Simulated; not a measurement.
# AuTi, r2SCAN: a self-consistent calculation at fixed positions

Program: an electronic-structure code (development build), plane waves with its own PAW datasets. The cell is strained, with displaced atoms. It was generated, and needn't be a real material.

## Input

Lengths are in Å, energies in eV and positions fractional. Keys for the starting density, mixing and convergence are left out.

```yaml
crystal:
  lattice:
    - [3.146851, 0.010356, -0.049988]
    - [0.010356, 3.213462, -0.01455]
    - [-0.049988, -0.01455, 3.122119]
  atoms:
    - { symbol: Au, position: [0.032064, 0.977687, 0.017029] }
    - { symbol: Ti, position: [0.566336, 0.529332, 0.492525] }
kpoints:
  mp_grid: { grid: [6, 6, 6], shift: [0.0, 0.0, 0.0] }
magnetization:
  spin_polarized: false
scf:
  occupations: { method: tetrahedron }
  lower_state_search: "off"
hamiltonian:
  pseudopotentials: { kind: paw }
  xc: r2scan
basis:
  ecutwfc: 500
```

## Result

- Free energy: -15668.3136 eV per cell, -7834.1568 eV per atom (its zero depends on the PAW datasets)
- Valence electrons: 31
- k-points at the start of the run: 112
- Spin: not polarised

Electrons near each atom are the smooth valence density's integral over a sphere (radii in Å: Au 1.40, Ti 1.40). The spheres may overlap, only waves up to 11 Å⁻¹ are summed, and the values aren't ionic charges.

| Atom | Electrons |
|---|---|
| Au 1 | 18.21 |
| Ti 2 | 11.00 |

Long-wave Fourier components of the smooth valence density, as its integral over the cell times exp(-iG·r), in electrons:

| h k l | d, Å | Re | Im |
|---|---|---|---|
| 0 1 0 | 3.213 | 4.76 | 3.18 |
| 1 0 0 | 3.146 | 5.08 | 0.63 |
| 0 0 1 | 3.121 | 4.59 | -1.66 |
| 1 1 0 | 2.255 | 13.0 | -3.63 |
| 1 0 -1 | 2.252 | 13.3 | -3.26 |
| 0 1 -1 | 2.249 | 13.5 | 0.80 |
| 1 -1 0 | 2.241 | 13.2 | -4.07 |
| 0 1 1 | 2.229 | 13.7 | -0.47 |
| 1 0 1 | 2.181 | 12.6 | -4.36 |
| 1 1 -1 | 1.854 | 2.57 | 2.92 |
| 1 -1 -1 | 1.835 | 1.66 | -0.20 |
| 1 -1 1 | 1.806 | 1.06 | -1.72 |
| 1 1 1 | 1.803 | 2.09 | 1.24 |
| 0 2 0 | 1.607 | 7.51 | 0.01 |

This state isn't known to be the ground state.
